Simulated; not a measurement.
# ZnF6Cl, PBE: a self-consistent calculation at fixed positions

Program: an electronic-structure code (development build), plane waves with its own PAW datasets. The cell is a known structure type with other elements put in, then strained and with its atoms displaced. It was generated, and needn't be a real material.

## Input

Lengths are in Å, energies in eV and positions fractional. Keys for the starting density, mixing and convergence are left out.

```yaml
crystal:
  lattice:
    - [5.262214, 0.029761, -0.051125]
    - [-2.605333, 4.518538, 0.019288]
    - [-2.667607, 1.489869, 4.690256]
  atoms:
    - { symbol: Zn, position: [0.545029, 0.515486, 0.504426] }
    - { symbol: F, position: [0.42994, 0.004504, 0.222173] }
    - { symbol: F, position: [0.054741, 0.12792, 0.250811] }
    - { symbol: F, position: [0.81891, 0.606634, 0.266115] }
    - { symbol: F, position: [0.593264, 0.971789, 0.804244] }
    - { symbol: F, position: [0.939042, 0.792741, 0.712691] }
    - { symbol: F, position: [0.195853, 0.421111, 0.686219] }
    - { symbol: Cl, position: [0.020109, 0.978337, 0.967858] }
kpoints:
  mp_grid: { grid: [4, 4, 4], shift: [0.0, 0.0, 0.5] }
magnetization:
  spin_polarized: false
scf:
  occupations: { method: fermi_dirac, width: 0.032 }
  lower_state_search: "off"
hamiltonian:
  pseudopotentials: { kind: paw }
  xc: pbe
basis:
  ecutwfc: 420
```

## Result

- Free energy: -9237.8746 eV per cell, -1154.7343 eV per atom (its zero depends on the PAW datasets)
- Energy extrapolated to zero smearing: -9237.8569 eV per cell
- Valence electrons: 61
- k-points at the start of the run: 32
- Spin: not polarised

Electrons near each atom are the smooth valence density's integral over a sphere (radii in Å: Zn 1.40, F 0.96, Cl 1.28). The spheres may overlap, only waves up to 11 Å⁻¹ are summed, and the values aren't ionic charges.

| Atom | Electrons |
|---|---|
| Zn 1 | 10.71 |
| F 2 | 6.56 |
| F 3 | 6.56 |
| F 4 | 6.59 |
| F 5 | 6.55 |
| F 6 | 6.64 |
| F 7 | 6.55 |
| Cl 8 | 6.11 |

Long-wave Fourier components of the smooth valence density, as its integral over the cell times exp(-iG·r), in electrons:

| h k l | d, Å | Re | Im |
|---|---|---|---|
| 0 0 1 | 4.666 | -6.54 | 0.26 |
| 1 -1 -1 | 4.328 | 1.74 | 1.06 |
| 1 0 0 | 4.324 | 0.79 | 2.92 |
| 0 1 0 | 4.316 | 2.75 | 4.85 |
| 1 0 -1 | 3.861 | 6.87 | -1.48 |
| 0 1 1 | 3.800 | 13.3 | -3.23 |
| 1 -1 0 | 3.776 | 14.5 | -3.25 |
| 1 -1 -2 | 2.790 | 8.34 | 1.87 |
| 0 1 -1 | 2.774 | 19.2 | 1.72 |
| 1 0 1 | 2.755 | 6.77 | -0.89 |
| 1 1 0 | 2.633 | -6.17 | -1.38 |
| 2 -1 -1 | 2.631 | -3.14 | -2.30 |
| 1 -2 -1 | 2.608 | 1.11 | 3.01 |
| 1 0 -2 | 2.407 | -4.20 | 2.97 |

This state isn't known to be the ground state.
